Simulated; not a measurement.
# KHoS2, PBE +U: a self-consistent calculation at fixed positions

Program: an electronic-structure code (development build), plane waves with its own PAW datasets. The cell is strained, with displaced atoms. It was generated, and needn't be a real material.

## Input

Lengths are in Å, energies in eV and positions fractional. Keys for the starting density, mixing and convergence are left out.

```yaml
crystal:
  lattice:
    - [4.041691, 0.00296, 0.000996]
    - [-2.018282, 3.534066, 0.022703]
    - [-2.01818, 1.225758, 7.324336]
  atoms:
    - { symbol: K, position: [0.044731, 0.060788, 0.975607], spin: 0.0 }
    - { symbol: Ho, position: [0.497216, 0.494611, 0.513944], spin: 4.0 }
    - { symbol: S, position: [0.210665, 0.803862, 0.707729], spin: 0.0 }
    - { symbol: S, position: [0.666499, 0.107976, 0.323046], spin: 0.0 }
kpoints:
  mp_grid: { grid: [5, 5, 3], shift: [0.0, 0.0, 0.0] }
magnetization:
  spin_polarized: true
scf:
  occupations: { method: fermi_dirac }
hamiltonian:
  pseudopotentials: { kind: paw }
  xc: pbe
  hubbard:
    projectors: all-electron-ortho-atomic
    sites: [{ species: Ho, l: f, u_eff: 5.54 }]
basis:
  ecutwfc: 420
```

## Result

- Free energy: -14667.2826 eV per cell, -3666.8206 eV per atom (its zero depends on the PAW datasets)
- Energy extrapolated to zero smearing: -14667.2826 eV per cell
- Valence electrons: 42
- k-points at the start of the run: 38
- Spin: collinear
- Total spin moment of the cell: about 4.0 μB

Electrons near each atom are the smooth valence density's integral over a sphere (radii in Å: K 1.40, Ho 1.40, S 1.32). The spheres may overlap, only waves up to 11 Å⁻¹ are summed, and the values aren't ionic charges. The spin moments are the program's own, from other spheres that don't overlap.

| Atom | Electrons | Spin moment, μB |
|---|---|---|
| K 1 | 7.87 | 0.00 |
| Ho 2 | 18.85 | 3.94 |
| S 3 | 5.45 | -0.01 |
| S 4 | 5.46 | -0.01 |

Eigenvalues of the Hubbard occupation matrices (spin up; spin down):

- Ho 2 4f: 1.00 1.00 1.00 1.00 1.00 1.00 1.00; 0.00 0.01 0.01 0.04 1.00 1.00 1.00

Long-wave Fourier components of the smooth valence density, as the integral over the cell of the density times exp(-iG·r), in electrons:

| h k l | d, Å | Re | Im |
|---|---|---|---|
| 0 0 1 | 7.317 | -14.9 | 3.22 |
| 0 0 2 | 3.658 | 15.1 | 0.19 |
| 0 1 0 | 3.483 | -5.51 | -1.51 |
| 1 0 0 | 3.471 | -10.0 | -2.20 |
| 1 -1 -1 | 3.466 | -9.68 | -1.48 |
| 0 1 1 | 3.378 | 13.6 | -3.21 |
| 1 0 -1 | 3.337 | 14.3 | -3.47 |
| 1 -1 0 | 3.334 | 14.2 | -0.29 |
| 1 0 1 | 2.967 | 23.3 | -0.09 |
| 1 -1 -2 | 2.963 | 23.0 | 2.66 |
| 0 1 -1 | 2.954 | 20.1 | 0.13 |
| 0 1 2 | 2.771 | -7.37 | 1.48 |
| 1 0 -2 | 2.733 | -5.63 | -3.06 |
| 1 -1 1 | 2.732 | -4.65 | 2.50 |

This state isn't known to be the ground state. An open f shell has many self-consistent states, and a run often ends in a higher one.
